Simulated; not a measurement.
# F6VHf, r2SCAN with spin-orbit coupling: a self-consistent calculation at fixed positions

Program: an electronic-structure code (development build), plane waves with its own PAW datasets. The cell is strained, with displaced atoms. It was generated, and needn't be a real material.

## Input

Lengths are in Å, energies in eV and positions fractional. Keys for the starting density, mixing and convergence are left out.

```yaml
crystal:
  lattice:
    - [-0.037727, 4.016023, 4.026524]
    - [4.157236, -0.075871, 4.064668]
    - [4.080266, 3.977198, 0.001098]
  atoms:
    - { symbol: F, position: [0.280355, 0.220595, 0.75411] }
    - { symbol: F, position: [0.777746, 0.745063, 0.227662] }
    - { symbol: F, position: [0.774225, 0.227356, 0.238876] }
    - { symbol: F, position: [0.227238, 0.771692, 0.759727] }
    - { symbol: F, position: [0.268921, 0.77904, 0.234971] }
    - { symbol: F, position: [0.755957, 0.221393, 0.758241] }
    - { symbol: V, position: [0.506566, 0.515048, 0.499885], spin: 2, spin_axis: [0.71609, 0.698, 0.00019] }
    - { symbol: Hf, position: [0.998131, 0.001147, 0.011799] }
kpoints:
  mp_grid: { grid: [4, 4, 4], shift: [0.5, 0.5, 0.0] }
magnetization:
  noncollinear: true
  spin_orbit: true
scf:
  occupations: { method: gaussian, width: 0.0405 }
hamiltonian:
  pseudopotentials: { kind: paw_fr }
  xc: r2scan
basis:
  ecutwfc: 500
```

## Result

- Free energy: -23493.5951 eV per cell, -2936.6994 eV per atom (its zero depends on the PAW datasets)
- Energy extrapolated to zero smearing: -23493.5951 eV per cell
- Valence electrons: 81
- k-points at the start of the run: 64
- Spin: spinor wavefunctions
- Total spin moment of the cell: about (2.1, 2.1, 0.0) μB

Electrons near each atom are the smooth valence density's integral over a sphere (radii in Å: F 0.96, V 1.40, Hf 1.40). The spheres may overlap, only waves up to 11 Å⁻¹ are summed, and the values aren't ionic charges. The spin moments are the program's own, under a smooth weight round each atom that overlaps its neighbours', so an atom can show some of a neighbour's spin and they needn't add up to the total.

| Atom | Electrons | Spin moment (x, y, z), μB |
|---|---|---|
| F 1 | 6.78 | 0.06, 0.06, 0.00 |
| F 2 | 6.82 | 0.09, 0.09, 0.00 |
| F 3 | 6.82 | 0.03, 0.03, 0.00 |
| F 4 | 6.79 | 0.06, 0.06, 0.00 |
| F 5 | 6.80 | 0.09, 0.09, 0.00 |
| F 6 | 6.79 | 0.08, 0.07, 0.00 |
| V 7 | 12.08 | 1.75, 1.71, 0.00 |
| Hf 8 | 24.71 | 0.01, 0.01, 0.00 |

Long-wave Fourier components of the smooth valence density, as its integral over the cell times exp(-iG·r), in electrons:

| h k l | d, Å | Re | Im |
|---|---|---|---|
| 0 1 0 | 4.774 | 16.1 | 0.94 |
| 1 0 0 | 4.715 | 12.1 | 0.65 |
| 1 1 1 | 4.658 | 9.46 | 0.05 |
| 0 0 1 | 4.657 | 13.6 | -1.41 |
| 0 1 1 | 4.136 | 42.5 | -0.34 |
| 1 1 0 | 4.045 | 41.9 | -1.29 |
| 1 0 1 | 4.033 | 42.0 | -2.48 |
| 1 -1 0 | 2.929 | 14.5 | -1.42 |
| 1 2 1 | 2.906 | 13.7 | -4.85 |
| 1 0 -1 | 2.878 | 14.6 | 2.72 |
| 0 1 -1 | 2.869 | 14.6 | 0.03 |
| 1 1 2 | 2.848 | 13.9 | -2.76 |
| 2 1 1 | 2.843 | 14.3 | 1.17 |
| 0 2 1 | 2.512 | 8.08 | 0.24 |

This state isn't known to be the ground state.
